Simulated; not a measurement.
# RbSb, r2SCAN: a self-consistent calculation at fixed positions

Program: an electronic-structure code (development build), plane waves with its own PAW datasets. The cell is a known structure type with other elements put in, at an estimated volume. It was generated, and needn't be a real material.

## Input

Lengths are in Å, energies in eV and positions fractional. Keys for the starting density, mixing and convergence are left out.

```yaml
crystal:
  lattice:
    - [0.0, 3.434443, 3.434443]
    - [3.434443, 0.0, 3.434443]
    - [3.434443, 3.434443, 0.0]
  atoms:
    - { symbol: Rb, position: [0.0, 0.0, 0.0] }
    - { symbol: Sb, position: [0.5, 0.5, 0.5] }
kpoints:
  mp_grid: { grid: [5, 5, 5], shift: [0.0, 0.0, 0.0] }
magnetization:
  spin_polarized: false
scf:
  occupations: { method: fermi_dirac }
  lower_state_search: "off"
hamiltonian:
  pseudopotentials: { kind: paw }
  xc: r2scan
basis:
  ecutwfc: 500
```

## Result

- Free energy: -9776.2036 eV per cell, -4888.1018 eV per atom (its zero depends on the PAW datasets)
- Energy extrapolated to zero smearing: -9776.1241 eV per cell
- Valence electrons: 24
- k-points at the start of the run: 10
- Spin: not polarised

Electrons near each atom are the smooth valence density's integral over a sphere (radii in Å: Rb 1.40, Sb 1.40). The spheres may overlap, only waves up to 11 Å⁻¹ are summed, and the values aren't ionic charges.

| Atom | Electrons |
|---|---|
| Rb 1 | 7.52 |
| Sb 2 | 12.99 |

Long-wave Fourier components of the smooth valence density, as the integral over the cell of the density times exp(-iG·r), in electrons:

| h k l | d, Å | Re | Im |
|---|---|---|---|
| 0 0 1 | 3.966 | -5.24 | 0.00 |
| 0 1 0 | 3.966 | -5.24 | 0.00 |
| 1 0 0 | 3.966 | -5.24 | 0.00 |
| 1 1 1 | 3.966 | -5.24 | 0.00 |
| 0 1 1 | 3.434 | 14.7 | 0.00 |
| 1 0 1 | 3.434 | 14.7 | 0.00 |
| 1 1 0 | 3.434 | 14.7 | 0.00 |
| 1 2 1 | 2.429 | 10.2 | 0.00 |
| 2 1 1 | 2.429 | 10.2 | 0.00 |
| 0 1 -1 | 2.429 | 10.2 | 0.00 |
| 1 0 -1 | 2.429 | 10.2 | 0.00 |
| 1 1 2 | 2.429 | 10.2 | 0.00 |
| 1 -1 0 | 2.429 | 10.2 | 0.00 |
| 0 1 2 | 2.071 | -4.03 | 0.00 |

This state isn't known to be the ground state.
